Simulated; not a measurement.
# F6Sb, r2SCAN: a self-consistent calculation at fixed positions

Program: an electronic-structure code (development build), plane waves with its own PAW datasets. The system is an isolated atom, molecule or cluster in a periodic box.

## Input

Lengths are in Å, energies in eV and positions fractional. Keys for the starting density, mixing and convergence are left out.

```yaml
crystal:
  lattice:
    - [13.552888, 0.0, 0.0]
    - [0.0, 13.627294, 0.0]
    - [0.0, 0.0, 13.596777]
  atoms:
    - { symbol: F, position: [0.51018921, 0.491983758, 0.36781326] }
    - { symbol: F, position: [0.630995628, 0.494235064, 0.507887093] }
    - { symbol: F, position: [0.500061625, 0.633010429, 0.499276449] }
    - { symbol: F, position: [0.497899435, 0.366989571, 0.501771794] }
    - { symbol: F, position: [0.369004372, 0.503577048, 0.491103295] }
    - { symbol: F, position: [0.492652435, 0.502157337, 0.63218674] }
    - { symbol: Sb, position: [0.502548667, 0.497599284, 0.497232953] }
kpoints:
  mp_grid: { grid: [1, 1, 1], shift: [0.0, 0.0, 0.0] }
magnetization:
  spin_polarized: true
scf:
  occupations: { method: fermi_dirac }
hamiltonian:
  pseudopotentials: { kind: paw }
  xc: r2scan
basis:
  ecutwfc: 500
```

## Result

- Free energy: -11352.6851 eV per cell, -1621.8122 eV per atom (its zero depends on the PAW datasets)
- Energy extrapolated to zero smearing: -11352.5869 eV per cell
- Valence electrons: 57
- k-points at the start of the run: 1
- Spin: collinear
- Total spin moment of the cell: about 1.0 μB

Electrons near each atom are the smooth valence density's integral over a sphere (radii in Å: F 0.96, Sb 1.40). The spheres may overlap, only waves up to 11 Å⁻¹ are summed, and the values aren't ionic charges. The spin moments are the program's own, from other spheres that don't overlap.

| Atom | Electrons | Spin moment, μB |
|---|---|---|
| F 1 | 6.80 | 0.11 |
| F 2 | 6.82 | 0.10 |
| F 3 | 6.71 | 0.20 |
| F 4 | 6.78 | 0.14 |
| F 5 | 6.74 | 0.17 |
| F 6 | 6.71 | 0.20 |
| Sb 7 | 15.69 | -0.01 |

Long-wave Fourier components of the smooth valence density, as its integral over the cell times exp(-iG·r), in electrons:

| h k l | d, Å | Re | Im |
|---|---|---|---|
| 0 1 0 | 13.627 | -51.3 | -0.57 |
| 0 0 1 | 13.597 | -51.4 | -0.24 |
| 1 0 0 | 13.553 | -51.4 | 0.26 |
| 0 1 1 | 9.625 | 45.6 | 0.73 |
| 0 1 -1 | 9.625 | 46.1 | 0.23 |
| 1 1 0 | 9.610 | 46.2 | 0.24 |
| 1 -1 0 | 9.610 | 45.6 | -0.81 |
| 1 0 1 | 9.599 | 46.0 | 0.00 |
| 1 0 -1 | 9.599 | 45.9 | -0.44 |
| 1 1 1 | 7.848 | -40.6 | -0.43 |
| 1 1 -1 | 7.848 | -41.0 | 0.04 |
| 1 -1 1 | 7.848 | -40.6 | 0.46 |
| 1 -1 -1 | 7.848 | -40.1 | 0.89 |
| 0 2 0 | 6.814 | 38.2 | 1.07 |

This state isn't known to be the ground state.
